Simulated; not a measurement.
# MnAg, r2SCAN: a self-consistent calculation at fixed positions

Program: an electronic-structure code (development build), plane waves with its own PAW datasets. The system is an isolated atom, molecule or cluster in a periodic box.

## Input

Lengths are in Å, energies in eV and positions fractional. Keys for the starting density, mixing and convergence are left out.

```yaml
crystal:
  lattice:
    - [10.422328, 0.0, 0.0]
    - [0.0, 12.644946, 0.0]
    - [0.0, 0.0, 13.584741]
  atoms:
    - { symbol: Mn, position: [0.483013295, 0.413025382, 0.365777058], spin: 5.0 }
    - { symbol: Ag, position: [0.516986705, 0.586974618, 0.634222942], spin: 1.0 }
kpoints:
  mp_grid: { grid: [1, 1, 1], shift: [0.0, 0.0, 0.0] }
magnetization:
  spin_polarized: true
scf:
  occupations: { method: fermi_dirac }
hamiltonian:
  pseudopotentials: { kind: paw }
  xc: r2scan
basis:
  ecutwfc: 500
```

## Result

- Free energy: -11502.0295 eV per cell, -5751.0147 eV per atom (its zero depends on the PAW datasets)
- Energy extrapolated to zero smearing: -11502.0279 eV per cell
- Valence electrons: 34
- k-points at the start of the run: 1
- Spin: collinear
- Total spin moment of the cell: about 6.0 μB

Electrons near each atom are the smooth valence density's integral over a sphere (radii in Å: Mn 1.40, Ag 1.40). The spheres may overlap, only waves up to 11 Å⁻¹ are summed, and the values aren't ionic charges. The spin moments are the program's own, from other spheres that don't overlap.

| Atom | Electrons | Spin moment, μB |
|---|---|---|
| Mn 1 | 13.50 | 5.17 |
| Ag 2 | 17.82 | 0.61 |

Long-wave Fourier components of the smooth valence density, as its integral over the cell times exp(-iG·r), in electrons:

| h k l | d, Å | Re | Im |
|---|---|---|---|
| 0 0 1 | 13.585 | -22.1 | 3.06 |
| 0 1 0 | 12.645 | -28.3 | 2.12 |
| 1 0 0 | 10.422 | -32.4 | 0.43 |
| 0 1 1 | 9.256 | 5.87 | -3.95 |
| 0 1 -1 | 9.256 | 30.9 | 1.17 |
| 1 0 1 | 8.269 | 18.6 | -3.21 |
| 1 0 -1 | 8.269 | 23.6 | 2.65 |
| 1 1 0 | 8.043 | 25.3 | -2.39 |
| 1 -1 0 | 8.043 | 28.8 | 1.67 |
| 1 1 1 | 6.921 | -2.36 | 3.86 |
| 1 1 -1 | 6.921 | -30.5 | -0.73 |
| 1 -1 1 | 6.921 | -28.6 | 1.51 |
| 1 -1 -1 | 6.921 | -8.86 | -3.70 |
| 0 0 2 | 6.792 | -3.52 | -3.84 |

This state isn't known to be the ground state.
